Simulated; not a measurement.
# Yb2N2Al4, r2SCAN: a self-consistent calculation at fixed positions

Program: an electronic-structure code (development build), plane waves with its own PAW datasets. The cell is a known structure type with other elements put in, at an estimated volume. It was generated, and needn't be a real material.

## Input

Lengths are in Å, energies in eV and positions fractional. Keys for the starting density, mixing and convergence are left out.

```yaml
crystal:
  lattice:
    - [3.979595, 0.0, 0.0]
    - [1.989798, -4.87033, 0.0]
    - [0.0, 0.0, -6.721637]
  atoms:
    - { symbol: Yb, position: [0.4359, 0.1282, 0.75] }
    - { symbol: Yb, position: [0.5641, 0.8718, 0.25] }
    - { symbol: "N", position: [0.7144, 0.5712, 0.75] }
    - { symbol: "N", position: [0.2856, 0.4288, 0.25] }
    - { symbol: Al, position: [0.151, 0.698, 0.946] }
    - { symbol: Al, position: [0.849, 0.302, 0.446] }
    - { symbol: Al, position: [0.849, 0.302, 0.054] }
    - { symbol: Al, position: [0.151, 0.698, 0.554] }
kpoints:
  mp_grid: { grid: [5, 4, 3], shift: [0.0, 0.0, 0.5] }
magnetization:
  spin_polarized: false
scf:
  occupations: { method: fermi_dirac, width: 0.0316 }
  lower_state_search: standard
hamiltonian:
  pseudopotentials: { kind: paw }
  xc: r2scan
basis:
  ecutwfc: 500
```

## Result

- Free energy: -30541.1956 eV per cell, -3817.6494 eV per atom (its zero depends on the PAW datasets)
- Energy extrapolated to zero smearing: -30541.1859 eV per cell
- Valence electrons: 70
- k-points at the start of the run: 22
- Spin: not polarised

Electrons near each atom are the smooth valence density's integral over a sphere (radii in Å: Yb 1.40, N 1.02, Al 1.40). The spheres may overlap, only waves up to 11 Å⁻¹ are summed, and the values aren't ionic charges.

| Atom | Electrons |
|---|---|
| Yb 1 | 22.17 |
| Yb 2 | 22.17 |
| N 3 | 4.55 |
| N 4 | 4.55 |
| Al 5 | 2.07 |
| Al 6 | 2.07 |
| Al 7 | 2.07 |
| Al 8 | 2.07 |

Long-wave Fourier components of the smooth valence density, as its integral over the cell times exp(-iG·r), in electrons:

| h k l | d, Å | Re | Im |
|---|---|---|---|
| 0 1 0 | 4.870 | 18.4 | 0.00 |
| 0 1 1 | 3.944 | 22.3 | 0.00 |
| 0 1 -1 | 3.944 | -22.3 | 0.00 |
| 1 0 0 | 3.684 | -33.1 | 0.00 |
| 1 1 0 | 3.684 | -33.1 | 0.00 |
| 0 0 2 | 3.361 | -40.0 | 0.00 |
| 1 0 1 | 3.231 | 7.22 | 0.00 |
| 1 0 -1 | 3.231 | -7.22 | 0.00 |
| 1 1 1 | 3.231 | -7.22 | 0.00 |
| 1 1 -1 | 3.231 | 7.22 | 0.00 |
| 0 1 2 | 2.766 | -16.2 | 0.00 |
| 0 1 -2 | 2.766 | -16.2 | 0.00 |
| 1 2 0 | 2.516 | -7.14 | 0.00 |
| 1 -1 0 | 2.516 | -7.13 | 0.00 |

This state isn't known to be the ground state.
